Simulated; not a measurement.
# CsTa3O10Ca2, a composed functional: a self-consistent calculation at fixed positions

Program: an electronic-structure code (development build), plane waves with its own PAW datasets. The cell is strained, with displaced atoms. It was generated, and needn't be a real material.

## Input

Lengths are in Å, energies in eV and positions fractional. Keys for the starting density, mixing and convergence are left out.

```yaml
crystal:
  lattice:
    - [3.84566535, 0.01695668, 0.00224722]
    - [0.01695668, 3.8243257, -0.01181753]
    - [0.00886693, -0.04662878, 15.29853279]
  atoms:
    - { symbol: Cs, position: [0.48406481, 0.50481996, 0.49995376] }
    - { symbol: Ta, position: [0.00769889, 0.00673766, 0.99865747] }
    - { symbol: Ta, position: [0.01058664, 0.9995208, 0.27819938] }
    - { symbol: Ta, position: [0.99514737, 0.99762772, 0.72125936] }
    - { symbol: O, position: [0.98833095, 0.5031142, 0.25440105] }
    - { symbol: O, position: [0.47692233, 0.99788896, 0.2530782] }
    - { symbol: O, position: [0.02166402, 0.50806704, 0.74476314] }
    - { symbol: O, position: [0.50553568, 0.00728092, 0.74477899] }
    - { symbol: O, position: [0.00076088, 0.9948864, 0.1225632] }
    - { symbol: O, position: [0.99881933, 0.0030166, 0.87853833] }
    - { symbol: O, position: [0.98501242, 0.99798258, 0.39354607] }
    - { symbol: O, position: [0.00710613, 0.99909867, 0.61048641] }
    - { symbol: Ca, position: [0.49916606, 0.49709993, 0.14712219] }
    - { symbol: Ca, position: [0.49701088, 0.5166916, 0.85725238] }
    - { symbol: O, position: [0.00641173, 0.50379359, 0.99849318] }
    - { symbol: O, position: [0.49580071, 0.99959342, 0.00090533] }
kpoints:
  mp_grid: { grid: [5, 5, 2], shift: [0.0, 0.5, 0.5] }
magnetization:
  spin_polarized: false
scf:
  occupations: { method: cold, width: 0.0226 }
  lower_state_search: "off"
hamiltonian:
  pseudopotentials: { kind: paw }
  xc: { exchange: r2scan, correlation: pbe }
basis:
  ecutwfc: 500
```

## Result

- Free energy: -44865.5680 eV per cell, -2804.0980 eV per atom (its zero depends on the PAW datasets)
- Energy extrapolated to zero smearing: -44865.5680 eV per cell
- Valence electrons: 128
- k-points at the start of the run: 25
- Spin: not polarised

Electrons near each atom are the smooth valence density's integral over a sphere (radii in Å: Cs 1.40, Ta 1.40, O 0.95, Ca 1.40). The spheres may overlap, only waves up to 11 Å⁻¹ are summed, and the values aren't ionic charges.

| Atom | Electrons |
|---|---|
| Cs 1 | 6.70 |
| Ta 2 | 12.74 |
| Ta 3 | 12.40 |
| Ta 4 | 12.58 |
| O 5 | 5.91 |
| O 6 | 5.92 |
| O 7 | 5.90 |
| O 8 | 5.90 |
| O 9 | 5.83 |
| O 10 | 5.87 |
| O 11 | 5.80 |
| O 12 | 5.89 |
| Ca 13 | 8.36 |
| Ca 14 | 8.34 |
| O 15 | 5.94 |
| O 16 | 5.93 |

Long-wave Fourier components of the smooth valence density, as its integral over the cell times exp(-iG·r), in electrons:

| h k l | d, Å | Re | Im |
|---|---|---|---|
| 0 0 1 | 15.298 | 21.9 | 0.05 |
| 0 0 2 | 7.649 | -15.6 | -0.01 |
| 0 0 3 | 5.099 | 10.2 | 0.78 |
| 1 0 0 | 3.846 | 27.3 | -2.28 |
| 0 0 4 | 3.825 | 24.0 | 2.12 |
| 0 1 0 | 3.824 | 27.3 | 1.02 |
| 1 0 1 | 3.731 | 0.63 | -0.27 |
| 1 0 -1 | 3.728 | 0.91 | -0.79 |
| 0 1 -1 | 3.715 | 1.24 | -0.22 |
| 0 1 1 | 3.705 | 0.47 | 0.17 |
| 1 0 2 | 3.438 | -5.11 | 0.29 |
| 1 0 -2 | 3.434 | -4.24 | -0.01 |
| 0 1 -2 | 3.429 | -4.19 | -0.22 |
| 0 1 2 | 3.412 | -5.15 | -0.75 |

This state isn't known to be the ground state.
